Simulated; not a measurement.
# BiAgCs2Br6, r2SCAN: a self-consistent calculation at fixed positions

Program: an electronic-structure code (development build), plane waves with its own PAW datasets. The cell is strained, with displaced atoms. It was generated, and needn't be a real material.

## Input

Lengths are in Å, energies in eV and positions fractional. Keys for the starting density, mixing and convergence are left out.

```yaml
crystal:
  lattice:
    - [-0.02854, 5.644862, 5.660184]
    - [5.635052, -0.014817, 5.646461]
    - [5.62356, 5.619647, -0.003326]
  atoms:
    - { symbol: Bi, position: [0.967038, 0.00425, 0.026216] }
    - { symbol: Ag, position: [0.508887, 0.494643, 0.488041] }
    - { symbol: Cs, position: [0.256517, 0.253652, 0.225915] }
    - { symbol: Cs, position: [0.747083, 0.747454, 0.727834] }
    - { symbol: Br, position: [0.245724, 0.763886, 0.244463] }
    - { symbol: Br, position: [0.269343, 0.742522, 0.7619] }
    - { symbol: Br, position: [0.717747, 0.239006, 0.765331] }
    - { symbol: Br, position: [0.74696, 0.254823, 0.229389] }
    - { symbol: Br, position: [0.249512, 0.24462, 0.739309] }
    - { symbol: Br, position: [0.759732, 0.73809, 0.243834] }
kpoints:
  mp_grid: { grid: [3, 3, 3], shift: [0.0, 0.5, 0.0] }
magnetization:
  spin_polarized: false
scf:
  occupations: { method: fermi_dirac }
hamiltonian:
  pseudopotentials: { kind: paw }
  xc: r2scan
basis:
  ecutwfc: 500
```

## Result

- Free energy: -48156.6308 eV per cell, -4815.6631 eV per atom (its zero depends on the PAW datasets)
- Energy extrapolated to zero smearing: -48156.6308 eV per cell
- Valence electrons: 94
- k-points at the start of the run: 14
- Spin: not polarised

Electrons near each atom are the smooth valence density's integral over a sphere (radii in Å: Bi 1.40, Ag 1.40, Cs 1.40, Br 1.40). The spheres may overlap, only waves up to 11 Å⁻¹ are summed, and the values aren't ionic charges.

| Atom | Electrons |
|---|---|
| Bi 1 | 12.65 |
| Ag 2 | 17.87 |
| Cs 3 | 6.67 |
| Cs 4 | 6.67 |
| Br 5 | 6.10 |
| Br 6 | 6.09 |
| Br 7 | 6.11 |
| Br 8 | 6.17 |
| Br 9 | 6.09 |
| Br 10 | 6.13 |

Long-wave Fourier components of the smooth valence density, as its integral over the cell times exp(-iG·r), in electrons:

| h k l | d, Å | Re | Im |
|---|---|---|---|
| 1 0 0 | 6.545 | -6.74 | 3.26 |
| 0 1 0 | 6.524 | -4.64 | -0.90 |
| 0 0 1 | 6.507 | -2.85 | -3.12 |
| 1 1 1 | 6.502 | -3.31 | -0.67 |
| 1 1 0 | 5.655 | 26.7 | 2.36 |
| 0 1 1 | 5.644 | 26.9 | -1.88 |
| 1 0 1 | 5.639 | 27.0 | -1.79 |
| 1 -1 0 | 4.003 | 25.1 | -0.36 |
| 1 0 -1 | 4.001 | 24.3 | 2.84 |
| 2 1 1 | 3.997 | 25.1 | 0.65 |
| 0 1 -1 | 3.990 | 25.1 | -0.98 |
| 1 2 1 | 3.989 | 25.1 | 1.82 |
| 1 1 2 | 3.975 | 24.9 | 3.59 |
| 2 1 0 | 3.415 | -7.71 | 4.10 |

This state isn't known to be the ground state.
